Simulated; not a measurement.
# W2Fe2O8, a composed functional: a self-consistent calculation at fixed positions

Program: an electronic-structure code (development build), plane waves with its own PAW datasets. The cell is a known structure type with other elements put in, at an estimated volume. It was generated, and needn't be a real material.

## Input

Lengths are in Å, energies in eV and positions fractional. Keys for the starting density, mixing and convergence are left out.

```yaml
crystal:
  lattice:
    - [4.68139449, 0.0, 0.0]
    - [0.71573027, 5.77088884, 0.0]
    - [-0.20275033, -0.11506582, 4.85627691]
  atoms:
    - { symbol: W, position: [0.02109, 0.17346, 0.25401] }
    - { symbol: W, position: [0.97891, 0.82654, 0.74599] }
    - { symbol: Fe, position: [0.4956, 0.6596, 0.2456] }
    - { symbol: Fe, position: [0.5044, 0.3404, 0.7544] }
    - { symbol: O, position: [0.251, 0.3543, 0.426] }
    - { symbol: O, position: [0.749, 0.6457, 0.574] }
    - { symbol: O, position: [0.217, 0.8825, 0.43] }
    - { symbol: O, position: [0.783, 0.1175, 0.57] }
    - { symbol: O, position: [0.734, 0.3803, 0.096] }
    - { symbol: O, position: [0.266, 0.6197, 0.904] }
    - { symbol: O, position: [0.783, 0.9075, 0.053] }
    - { symbol: O, position: [0.217, 0.0925, 0.947] }
kpoints:
  mp_grid: { grid: [4, 3, 4], shift: [0.0, 0.0, 0.0] }
magnetization:
  spin_polarized: false
scf:
  occupations: { method: fermi_dirac }
  lower_state_search: "off"
hamiltonian:
  pseudopotentials: { kind: paw }
  xc: { exchange: pbe, correlation: pbe }
basis:
  ecutwfc: 420
```

## Result

- Free energy: -34268.7629 eV per cell, -2855.7302 eV per atom (its zero depends on the PAW datasets)
- Energy extrapolated to zero smearing: -34268.5722 eV per cell
- Valence electrons: 108
- k-points at the start of the run: 26
- Spin: not polarised

Electrons near each atom are the smooth valence density's integral over a sphere (radii in Å: W 1.40, Fe 1.40, O 0.95). The spheres may overlap, only waves up to 11 Å⁻¹ are summed, and the values aren't ionic charges.

| Atom | Electrons |
|---|---|
| W 1 | 13.77 |
| W 2 | 13.77 |
| Fe 3 | 15.94 |
| Fe 4 | 15.94 |
| O 5 | 5.80 |
| O 6 | 5.80 |
| O 7 | 5.80 |
| O 8 | 5.80 |
| O 9 | 5.79 |
| O 10 | 5.79 |
| O 11 | 5.79 |
| O 12 | 5.79 |

Long-wave Fourier components of the smooth valence density, as the integral over the cell of the density times exp(-iG·r), in electrons:

| h k l | d, Å | Re | Im |
|---|---|---|---|
| 0 1 0 | 5.769 | -2.30 | 0.00 |
| 0 0 1 | 4.856 | -0.07 | 0.00 |
| 1 0 0 | 4.642 | -3.79 | 0.00 |
| 1 1 0 | 3.854 | 24.5 | 0.00 |
| 0 1 -1 | 3.759 | -2.92 | 0.00 |
| 0 1 1 | 3.673 | 3.06 | 0.00 |
| 1 0 -1 | 3.422 | 0.94 | 0.00 |
| 1 -1 0 | 3.419 | 25.5 | 0.00 |
| 1 0 1 | 3.293 | -4.25 | 0.00 |
| 1 1 -1 | 3.091 | 35.8 | 0.00 |
| 1 1 1 | 2.951 | -29.7 | 0.00 |
| 0 2 0 | 2.885 | -14.6 | 0.00 |
| 1 -1 -1 | 2.814 | -27.4 | 0.00 |
| 1 -1 1 | 2.777 | 26.0 | 0.00 |

This state isn't known to be the ground state. Spin polarisation was switched off, and a magnetic state may lie much lower.
